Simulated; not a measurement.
# Li4Be2Si2Br8, RPBE: a self-consistent calculation at fixed positions

Program: an electronic-structure code (development build), plane waves with its own PAW datasets. The cell is a known structure type with other elements put in, at an estimated volume, with no exact symmetry. It was generated, and needn't be a real material.

## Input

Lengths are in Å, energies in eV and positions fractional. Keys for the starting density, mixing and convergence are left out.

```yaml
crystal:
  lattice:
    - [6.10099741, -0.0130186, 0.28957769]
    - [-0.01376977, 6.47991128, -0.13562897]
    - [0.33325937, -0.16785932, 8.00816281]
  atoms:
    - { symbol: Li, position: [0.00339, 0.160374, 0.550967] }
    - { symbol: Li, position: [0.505488, 0.817522, 0.049782] }
    - { symbol: Li, position: [0.493214, 0.315528, 0.740374] }
    - { symbol: Li, position: [0.010678, 0.677121, 0.236732] }
    - { symbol: Be, position: [0.518809, 0.322017, 0.245862] }
    - { symbol: Be, position: [0.016493, 0.668257, 0.745885] }
    - { symbol: Si, position: [0.009506, 0.156942, 0.993546] }
    - { symbol: Si, position: [0.494568, 0.839533, 0.49785] }
    - { symbol: Br, position: [0.3459, 0.167322, 0.049596] }
    - { symbol: Br, position: [0.861272, 0.846725, 0.545411] }
    - { symbol: Br, position: [0.426993, 0.141342, 0.457357] }
    - { symbol: Br, position: [0.929406, 0.835694, 0.950404] }
    - { symbol: Br, position: [0.4093, 0.652761, 0.237879] }
    - { symbol: Br, position: [0.917648, 0.354863, 0.728217] }
    - { symbol: Br, position: [0.864185, 0.362154, 0.210406] }
    - { symbol: Br, position: [0.336568, 0.644788, 0.700912] }
kpoints:
  mp_grid: { grid: [3, 3, 3], shift: [0.5, 0.0, 0.5] }
magnetization:
  spin_polarized: false
scf:
  occupations: { method: fermi_dirac, width: 0.0346 }
hamiltonian:
  pseudopotentials: { kind: paw }
  xc: rpbe
basis:
  ecutwfc: 420
```

## Result

- Free energy: -24595.8279 eV per cell, -1537.2392 eV per atom (its zero depends on the PAW datasets)
- Energy extrapolated to zero smearing: -24595.8170 eV per cell
- Valence electrons: 80
- k-points at the start of the run: 14
- Spin: not polarised

Electrons near each atom are the smooth valence density's integral over a sphere (radii in Å: Li 1.40, Be 1.31, Si 1.40, Br 1.40). The spheres may overlap, only waves up to 11 Å⁻¹ are summed, and the values aren't ionic charges.

| Atom | Electrons |
|---|---|
| Li 1 | 3.67 |
| Li 2 | 3.36 |
| Li 3 | 2.71 |
| Li 4 | 2.92 |
| Be 5 | 2.36 |
| Be 6 | 2.88 |
| Si 7 | 4.04 |
| Si 8 | 4.11 |
| Br 9 | 6.40 |
| Br 10 | 6.32 |
| Br 11 | 6.50 |
| Br 12 | 6.49 |
| Br 13 | 6.38 |
| Br 14 | 6.38 |
| Br 15 | 6.38 |
| Br 16 | 6.44 |

Long-wave Fourier components of the smooth valence density, as its integral over the cell times exp(-iG·r), in electrons:

| h k l | d, Å | Re | Im |
|---|---|---|---|
| 0 0 1 | 7.978 | -0.81 | 0.12 |
| 0 1 0 | 6.476 | 0.81 | 0.65 |
| 1 0 0 | 6.084 | 1.52 | -1.71 |
| 0 1 -1 | 5.133 | -0.07 | -2.06 |
| 1 0 1 | 5.059 | 3.97 | 5.15 |
| 0 1 1 | 4.928 | -1.64 | -1.45 |
| 1 0 -1 | 4.643 | 4.63 | -8.01 |
| 1 -1 0 | 4.437 | -0.93 | 0.92 |
| 1 1 0 | 4.431 | -0.33 | -0.83 |
| 1 -1 1 | 4.041 | -0.34 | -0.05 |
| 0 0 2 | 3.989 | -0.28 | -9.45 |
| 1 1 1 | 3.934 | -3.40 | 0.48 |
| 1 1 -1 | 3.815 | 3.90 | -4.13 |
| 1 -1 -1 | 3.733 | 4.20 | -4.46 |

This state isn't known to be the ground state.
